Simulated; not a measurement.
# MnCo, PBE: a self-consistent calculation at fixed positions

Program: an electronic-structure code (development build), plane waves with its own PAW datasets. The cell is a known structure type with other elements put in, at an estimated volume. It was generated, and needn't be a real material.

## Input

Lengths are in Å, energies in eV and positions fractional. Keys for the starting density, mixing and convergence are left out.

```yaml
crystal:
  lattice:
    - [3.55116281, 1.7755814, 1.7755814]
    - [1.7755814, 3.55116281, 1.7755814]
    - [1.7755814, 1.7755814, 3.55116281]
  atoms:
    - { symbol: Mn, position: [0.0, 0.0, 0.0], spin: 2.97, spin_axis: [0.0, 0.0, 1.0] }
    - { symbol: Co, position: [0.5, 0.5, 0.5], spin: 1.98, spin_axis: [0.86603, 0.0, -0.5] }
kpoints:
  mp_grid: { grid: [8, 8, 8], shift: [0.0, 0.0, 0.0] }
magnetization:
  noncollinear: true
  spin_orbit: false
scf:
  occupations: { method: fermi_dirac }
hamiltonian:
  pseudopotentials: { kind: paw }
  xc: pbe
basis:
  ecutwfc: 420
```

## Result

The moments were held by a constraint that the input above leaves out: spin_locking {"lock_directions": true}.

- Free energy: -9024.7866 eV per cell, -4512.3933 eV per atom (its zero depends on the PAW datasets)
- Energy extrapolated to zero smearing: -9024.7318 eV per cell
- Valence electrons: 32
- k-points at the start of the run: 65
- Spin: spinor wavefunctions
- Total spin moment of the cell: about (0.6, 0.0, 0.5) μB

Electrons near each atom are the smooth valence density's integral over a sphere (radii in Å: Mn 1.40, Co 1.39). The spheres may overlap, only waves up to 11 Å⁻¹ are summed, and the values aren't ionic charges. The spin moments are the program's own, under a smooth weight round each atom that overlaps its neighbours', so an atom can show some of a neighbour's spin and they needn't add up to the total.

| Atom | Electrons | Spin moment (x, y, z), μB |
|---|---|---|
| Mn 1 | 15.04 | 0.01, 0.00, 0.78 |
| Co 2 | 17.03 | 0.61, 0.00, -0.33 |

Long-wave Fourier components of the smooth valence density, as its integral over the cell times exp(-iG·r), in electrons:

| h k l | d, Å | Re | Im |
|---|---|---|---|
| 1 1 1 | 4.101 | -2.15 | 0.00 |
| 1 0 0 | 2.141 | -2.14 | 0.00 |
| 0 1 0 | 2.141 | -2.14 | 0.00 |
| 0 0 1 | 2.141 | -2.14 | 0.00 |
| 0 1 1 | 2.050 | 17.3 | 0.00 |
| 1 0 1 | 2.050 | 17.3 | 0.00 |
| 1 1 0 | 2.050 | 17.3 | 0.00 |
| 2 2 2 | 2.050 | 17.3 | 0.00 |
| 1 1 2 | 1.776 | 15.0 | 0.00 |
| 1 2 1 | 1.776 | 15.0 | 0.00 |
| 2 1 1 | 1.776 | 15.0 | 0.00 |
| 1 2 2 | 1.629 | -1.95 | 0.00 |
| 2 1 2 | 1.629 | -1.95 | 0.00 |
| 2 2 1 | 1.629 | -1.95 | 0.00 |
